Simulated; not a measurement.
# TiGa, r2SCAN0: a self-consistent calculation at fixed positions

Program: an electronic-structure code (development build), plane waves with its own PAW datasets. The cell is a known structure type with other elements put in, then strained and with its atoms displaced. It was generated, and needn't be a real material.

## Input

Lengths are in Å, energies in eV and positions fractional. Keys for the starting density, mixing and convergence are left out.

```yaml
crystal:
  lattice:
    - [-0.026765, 2.566926, 2.720346]
    - [2.781017, -0.095054, 2.788636]
    - [2.623887, 2.478085, 0.062076]
  atoms:
    - { symbol: Ti, position: [0.066658, 0.999387, 0.967049] }
    - { symbol: Ga, position: [0.453034, 0.465946, 0.513133] }
kpoints:
  mp_grid: { grid: [4, 3, 4], shift: [0, 0, 0] }
magnetization:
  spin_polarized: false
scf:
  occupations: { method: fermi_dirac, width: 0.0108 }
hamiltonian:
  pseudopotentials: { kind: paw }
  xc: r2scan0
basis:
  ecutwfc: 500
```

## Result

The hybrid ran on the mesh above. Its free energy and density were then corrected to a 6×6×6 mesh, by adding the change that an r2SCAN run showed between the two meshes.

- Free energy: -6291.4089 eV per cell, -3145.7044 eV per atom (its zero depends on the PAW datasets)
- Valence electrons: 25
- k-points at the start of the run: 26
- Spin: not polarised

Electrons near each atom are the smooth valence density's integral over a sphere (radii in Å: Ti 1.40, Ga 1.40). The spheres may overlap, only waves up to 11 Å⁻¹ are summed, and the values aren't ionic charges.

| Atom | Electrons |
|---|---|
| Ti 1 | 10.73 |
| Ga 2 | 12.36 |

Long-wave Fourier components of the smooth valence density, as the integral over the cell of the density times exp(-iG·r), in electrons:

| h k l | d, Å | Re | Im |
|---|---|---|---|
| 0 1 0 | 3.201 | -1.66 | -1.98 |
| 1 0 0 | 3.100 | -2.14 | -5.74 |
| 1 1 1 | 3.049 | -1.25 | -5.35 |
| 0 0 1 | 2.961 | -2.09 | 2.22 |
| 1 1 0 | 2.721 | 13.5 | 1.57 |
| 0 1 1 | 2.708 | 15.0 | 2.51 |
| 1 0 1 | 2.565 | 14.1 | 0.46 |
| 1 2 1 | 1.967 | 10.1 | 3.12 |
| 1 -1 0 | 1.931 | 10.9 | -1.35 |
| 1 0 -1 | 1.875 | 9.74 | -0.17 |
| 2 1 1 | 1.867 | 8.42 | 1.78 |
| 0 1 -1 | 1.867 | 10.5 | 1.03 |
| 1 1 2 | 1.801 | 10.2 | 2.16 |
| 0 2 1 | 1.681 | -1.85 | -1.23 |

This state isn't known to be the ground state.
